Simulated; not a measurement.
# ErAs, PBE: a self-consistent calculation at fixed positions

Program: an electronic-structure code (development build), plane waves with its own PAW datasets. The cell matches entry 9008627 of the Crystallography Open Database, at 1.008 times its volume per atom.

## Input

Lengths are in Å, energies in eV and positions fractional. Keys for the starting density, mixing and convergence are left out.

```yaml
crystal:
  lattice:
    - [0.0, 2.874012, 2.874012]
    - [2.874012, 0.0, 2.874012]
    - [2.874012, 2.874012, 0.0]
  atoms:
    - { symbol: Er, position: [0.0, 0.0, 0.0] }
    - { symbol: As, position: [0.5, 0.5, 0.5] }
kpoints:
  mp_grid: { grid: [5, 5, 5], shift: [0.0, 0.0, 0.0] }
magnetization:
  spin_polarized: false
scf:
  occupations: { method: fermi_dirac }
  lower_state_search: "off"
hamiltonian:
  pseudopotentials: { kind: paw }
  xc: pbe
basis:
  ecutwfc: 420
```

## Result

- Free energy: -16944.7488 eV per cell, -8472.3744 eV per atom (its zero depends on the PAW datasets)
- Energy extrapolated to zero smearing: -16944.4824 eV per cell
- Valence electrons: 37
- k-points at the start of the run: 10
- Spin: not polarised

Electrons near each atom are the smooth valence density's integral over a sphere (radii in Å: Er 1.40, As 1.40). The spheres may overlap, only waves up to 11 Å⁻¹ are summed, and the values aren't ionic charges.

| Atom | Electrons |
|---|---|
| Er 1 | 19.99 |
| As 2 | 14.20 |

Long-wave Fourier components of the smooth valence density, as its integral over the cell times exp(-iG·r), in electrons:

| h k l | d, Å | Re | Im |
|---|---|---|---|
| 0 0 1 | 3.319 | 4.65 | 0.00 |
| 0 1 0 | 3.319 | 4.65 | 0.00 |
| 1 0 0 | 3.319 | 4.65 | 0.00 |
| 1 1 1 | 3.319 | 4.65 | 0.00 |
| 0 1 1 | 2.874 | 23.9 | 0.00 |
| 1 0 1 | 2.874 | 23.9 | 0.00 |
| 1 1 0 | 2.874 | 23.9 | 0.00 |
| 0 1 -1 | 2.032 | 17.7 | 0.00 |
| 1 0 -1 | 2.032 | 17.7 | 0.00 |
| 1 1 2 | 2.032 | 17.7 | 0.00 |
| 1 2 1 | 2.032 | 17.7 | 0.00 |
| 1 -1 0 | 2.032 | 17.7 | 0.00 |
| 2 1 1 | 2.032 | 17.7 | 0.00 |
| 0 1 2 | 1.733 | 2.46 | 0.00 |

This state isn't known to be the ground state.
